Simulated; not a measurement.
# W2Cd2Si, a composed functional: a self-consistent calculation at fixed positions

Program: an electronic-structure code (development build), plane waves with its own PAW datasets. The cell is a crystal's, with a point defect. It was generated, and needn't be a real material.

## Input

Lengths are in Å, energies in eV and positions fractional. Keys for the starting density, mixing and convergence are left out.

```yaml
crystal:
  lattice:
    - [3.662712, 0.032702, 0.017169]
    - [1.760338, -8.147106, -0.053131]
    - [-0.016635, -0.027534, -3.539656]
  atoms:
    - { symbol: W, position: [0.891783, 0.176938, 0.761173] }
    - { symbol: W, position: [0.09088, 0.835748, 0.198638] }
    - { symbol: Cd, position: [0.270046, 0.414596, 0.241946] }
    - { symbol: Cd, position: [0.758844, 0.582073, 0.744535] }
    - { symbol: Si, position: [0.478539, 0.07685, 0.244654] }
kpoints:
  mp_grid: { grid: [5, 3, 5], shift: [0.5, 0.5, 0.0] }
magnetization:
  spin_polarized: false
scf:
  occupations: { method: cold, width: 0.0587 }
  lower_state_search: "off"
hamiltonian:
  pseudopotentials: { kind: paw }
  xc: { exchange: r2scan, correlation: pbe }
basis:
  ecutwfc: 500
```

## Result

- Free energy: -37959.8363 eV per cell, -7591.9673 eV per atom (its zero depends on the PAW datasets)
- Energy extrapolated to zero smearing: -37959.8364 eV per cell
- Valence electrons: 72
- k-points at the start of the run: 38
- Spin: not polarised

Electrons near each atom are the smooth valence density's integral over a sphere (radii in Å: W 1.40, Cd 1.40, Si 1.40). The spheres may overlap, only waves up to 11 Å⁻¹ are summed, and the values aren't ionic charges.

| Atom | Electrons |
|---|---|
| W 1 | 12.12 |
| W 2 | 11.86 |
| Cd 3 | 18.79 |
| Cd 4 | 18.74 |
| Si 5 | 3.56 |

Long-wave Fourier components of the smooth valence density, as its integral over the cell times exp(-iG·r), in electrons:

| h k l | d, Å | Re | Im |
|---|---|---|---|
| 0 1 0 | 8.162 | -17.3 | -2.40 |
| 0 2 0 | 4.081 | 6.56 | -0.54 |
| 1 0 0 | 3.587 | 11.4 | 0.73 |
| 1 1 0 | 3.560 | 0.02 | 1.93 |
| 0 0 1 | 3.539 | 3.66 | -1.05 |
| 0 1 1 | 3.265 | 0.08 | -0.64 |
| 0 1 -1 | 3.229 | 2.75 | 2.59 |
| 1 -1 0 | 3.063 | 11.6 | -2.19 |
| 1 2 0 | 3.014 | 23.0 | -0.90 |
| 0 3 0 | 2.721 | -12.3 | 0.85 |
| 0 2 1 | 2.694 | 30.2 | 1.29 |
| 0 2 -1 | 2.654 | -31.9 | 3.17 |
| 1 0 -1 | 2.535 | 31.9 | -4.27 |
| 1 1 -1 | 2.517 | -23.6 | 2.39 |

This state isn't known to be the ground state.
